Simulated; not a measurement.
# Pt3La, PBE0: a self-consistent calculation at fixed positions

Program: an electronic-structure code (development build), plane waves with its own PAW datasets. The cell matches entry 2310234 of the Crystallography Open Database, at 1.001 times its volume per atom.

## Input

Lengths are in Å, energies in eV and positions fractional. Keys for the starting density, mixing and convergence are left out.

```yaml
crystal:
  lattice:
    - [4.07561, 0.0, 0.0]
    - [0.0, 4.07561, 0.0]
    - [0.0, 0.0, 4.07561]
  atoms:
    - { symbol: Pt, position: [0.0, 0.5, 0.5] }
    - { symbol: Pt, position: [0.5, 0.0, 0.5] }
    - { symbol: Pt, position: [0.5, 0.5, 0.0] }
    - { symbol: La, position: [0.0, 0.0, 0.0] }
kpoints:
  mp_grid: { grid: [3, 3, 3], shift: [0, 0, 0] }
magnetization:
  spin_polarized: false
scf:
  occupations: { method: fermi_dirac }
hamiltonian:
  pseudopotentials: { kind: paw }
  xc: pbe0
basis:
  ecutwfc: 420
```

## Result

The hybrid ran on the mesh above. Its free energy and density were then corrected to a 5×5×5 mesh, by adding the change that a PBE run showed between the two meshes.

- Free energy: -43823.9290 eV per cell, -10955.9823 eV per atom (its zero depends on the PAW datasets)
- Valence electrons: 65
- k-points at the start of the run: 4
- Spin: not polarised

Electrons near each atom are the smooth valence density's integral over a sphere (radii in Å: Pt 1.40, La 1.40). The spheres may overlap, only waves up to 11 Å⁻¹ are summed, and the values aren't ionic charges.

| Atom | Electrons |
|---|---|
| Pt 1 | 17.16 |
| Pt 2 | 17.16 |
| Pt 3 | 17.16 |
| La 4 | 8.58 |

Long-wave Fourier components of the smooth valence density, as its integral over the cell times exp(-iG·r), in electrons:

| h k l | d, Å | Re | Im |
|---|---|---|---|
| 0 0 1 | 4.076 | -7.43 | 0.00 |
| 0 1 0 | 4.076 | -7.43 | 0.00 |
| 1 0 0 | 4.076 | -7.43 | 0.00 |
| 0 1 1 | 2.882 | -6.76 | 0.00 |
| 0 1 -1 | 2.882 | -6.76 | 0.00 |
| 1 0 1 | 2.882 | -6.76 | 0.00 |
| 1 0 -1 | 2.882 | -6.76 | 0.00 |
| 1 1 0 | 2.882 | -6.76 | 0.00 |
| 1 -1 0 | 2.882 | -6.76 | 0.00 |
| 1 1 1 | 2.353 | 27.0 | 0.00 |
| 1 1 -1 | 2.353 | 27.0 | 0.00 |
| 1 -1 1 | 2.353 | 27.0 | 0.00 |
| 1 -1 -1 | 2.353 | 27.0 | 0.00 |
| 0 0 2 | 2.038 | 21.2 | 0.00 |

This state isn't known to be the ground state.
